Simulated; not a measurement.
# Pb4Br8, RPBE: a self-consistent calculation at fixed positions

Program: an electronic-structure code (development build), plane waves with its own PAW datasets. The cell is a slab in vacuum. It was generated, and needn't be a real material.

## Input

Lengths are in Å, energies in eV and positions fractional. Keys for the starting density, mixing and convergence are left out.

```yaml
crystal:
  lattice:
    - [9.512598, 0.0, 0.0]
    - [0.024757, 8.162801, 0.0]
    - [0.0, 0.0, 14.439747]
  atoms:
    - { symbol: Pb, position: [0.077565, 0.222265, 0.059592] }
    - { symbol: Pb, position: [0.873852, 0.755918, 0.242132] }
    - { symbol: Pb, position: [0.574109, 0.23447, 0.238558] }
    - { symbol: Pb, position: [0.419493, 0.771502, 0.091333] }
    - { symbol: Br, position: [0.077814, 0.825616, 0.084235] }
    - { symbol: Br, position: [0.914547, 0.128565, 0.26995] }
    - { symbol: Br, position: [0.562506, 0.616935, 0.231478] }
    - { symbol: Br, position: [0.434967, 0.369201, 0.072738] }
    - { symbol: Br, position: [0.809377, 0.495148, 0.08625] }
    - { symbol: Br, position: [0.141374, 0.522133, 0.221477] }
    - { symbol: Br, position: [0.298103, 0.063961, 0.252977] }
    - { symbol: Br, position: [0.671301, 0.971593, 0.084958] }
kpoints:
  mp_grid: { grid: [2, 3, 1], shift: [0.5, 0.5, 0.0] }
magnetization:
  spin_polarized: false
scf:
  occupations: { method: fermi_dirac, width: 0.0176 }
  lower_state_search: "off"
hamiltonian:
  pseudopotentials: { kind: paw }
  xc: rpbe
basis:
  ecutwfc: 420
```

## Result

- Free energy: -70010.6401 eV per cell, -5834.2200 eV per atom (its zero depends on the PAW datasets)
- Energy extrapolated to zero smearing: -70010.6401 eV per cell
- Valence electrons: 112
- k-points at the start of the run: 3
- Spin: not polarised

Electrons near each atom are the smooth valence density's integral over a sphere (radii in Å: Pb 1.40, Br 1.40). The spheres may overlap, only waves up to 11 Å⁻¹ are summed, and the values aren't ionic charges.

| Atom | Electrons |
|---|---|
| Pb 1 | 11.64 |
| Pb 2 | 11.72 |
| Pb 3 | 11.73 |
| Pb 4 | 11.76 |
| Br 5 | 6.02 |
| Br 6 | 6.01 |
| Br 7 | 6.10 |
| Br 8 | 6.03 |
| Br 9 | 6.01 |
| Br 10 | 6.00 |
| Br 11 | 6.00 |
| Br 12 | 6.04 |

Long-wave Fourier components of the smooth valence density, as the integral over the cell of the density times exp(-iG·r), in electrons:

| h k l | d, Å | Re | Im |
|---|---|---|---|
| 0 0 1 | 14.440 | 50.0 | -79.4 |
| 1 0 0 | 9.513 | -1.46 | 3.33 |
| 0 1 0 | 8.163 | 3.12 | 0.12 |
| 1 0 1 | 7.944 | 5.83 | -2.64 |
| 1 0 -1 | 7.944 | -7.71 | -7.75 |
| 0 0 2 | 7.220 | -21.4 | -44.9 |
| 0 1 1 | 7.106 | 1.15 | -0.63 |
| 0 1 -1 | 7.106 | -1.81 | 3.56 |
| 1 1 0 | 6.204 | -0.69 | -0.84 |
| 1 -1 0 | 6.185 | 6.60 | -1.46 |
| 1 0 2 | 5.751 | -0.71 | -7.97 |
| 1 0 -2 | 5.751 | 6.58 | -16.4 |
| 1 1 1 | 5.700 | 6.58 | -8.91 |
| 1 1 -1 | 5.700 | -6.04 | -11.1 |

This state isn't known to be the ground state.
